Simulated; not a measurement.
# Zn2Au2O6, PBEsol: a self-consistent calculation at fixed positions

Program: an electronic-structure code (development build), plane waves with its own PAW datasets. The cell is a known structure type with other elements put in, at an estimated volume. It was generated, and needn't be a real material.

## Input

Lengths are in Å, energies in eV and positions fractional. Keys for the starting density, mixing and convergence are left out.

```yaml
crystal:
  lattice:
    - [5.357279, 0.0, 0.0]
    - [-2.678639, 4.639543, 0.0]
    - [0.0, -3.093025, 4.446032]
  atoms:
    - { symbol: Zn, position: [0.0, 0.0, 0.0] }
    - { symbol: Zn, position: [0.5, 0.0, 0.5] }
    - { symbol: Au, position: [0.22155, 0.4431, 0.66465] }
    - { symbol: Au, position: [0.72155, 0.4431, 0.16465] }
    - { symbol: O, position: [0.40199, 0.92428, 0.86017] }
    - { symbol: O, position: [0.93589, 0.33788, 0.86017] }
    - { symbol: O, position: [0.52229, 0.45818, 0.86017] }
    - { symbol: O, position: [0.43589, 0.45818, 0.36017] }
    - { symbol: O, position: [0.02229, 0.92428, 0.36017] }
    - { symbol: O, position: [0.90199, 0.33788, 0.36017] }
kpoints:
  mp_grid: { grid: [4, 5, 4], shift: [0.0, 0.5, 0.0] }
magnetization:
  spin_polarized: false
scf:
  occupations: { method: fermi_dirac }
  lower_state_search: "off"
hamiltonian:
  pseudopotentials: { kind: paw }
  xc: pbesol
basis:
  ecutwfc: 420
```

## Result

- Free energy: -35925.8519 eV per cell, -3592.5852 eV per atom (its zero depends on the PAW datasets)
- Energy extrapolated to zero smearing: -35925.8137 eV per cell
- Valence electrons: 98
- k-points at the start of the run: 42
- Spin: not polarised

Electrons near each atom are the smooth valence density's integral over a sphere (radii in Å: Zn 1.40, Au 1.40, O 0.95). The spheres may overlap, only waves up to 11 Å⁻¹ are summed, and the values aren't ionic charges.

| Atom | Electrons |
|---|---|
| Zn 1 | 11.01 |
| Zn 2 | 11.01 |
| Au 3 | 19.01 |
| Au 4 | 19.01 |
| O 5 | 5.73 |
| O 6 | 5.73 |
| O 7 | 5.73 |
| O 8 | 5.73 |
| O 9 | 5.73 |
| O 10 | 5.73 |

Long-wave Fourier components of the smooth valence density, as its integral over the cell times exp(-iG·r), in electrons:

| h k l | d, Å | Re | Im |
|---|---|---|---|
| 0 1 0 | 3.809 | -12.8 | -16.1 |
| 1 -1 1 | 3.809 | -12.8 | -16.1 |
| 1 0 -1 | 3.809 | -12.8 | 16.1 |
| 0 1 -2 | 2.708 | 27.2 | -7.66 |
| 1 0 1 | 2.708 | 27.2 | 7.67 |
| 1 -1 -1 | 2.708 | 27.2 | -7.67 |
| 1 -2 1 | 2.679 | 27.3 | 0.00 |
| 1 1 -1 | 2.679 | 27.3 | 0.00 |
| 2 -1 0 | 2.679 | 27.3 | 0.00 |
| 1 1 0 | 2.294 | 7.73 | -6.41 |
| 1 -2 0 | 2.294 | -7.73 | -6.41 |
| 1 -2 2 | 2.294 | 7.73 | -6.41 |
| 2 -1 1 | 2.294 | -7.73 | 6.41 |
| 2 -1 -1 | 2.294 | 7.73 | 6.41 |

This state isn't known to be the ground state.
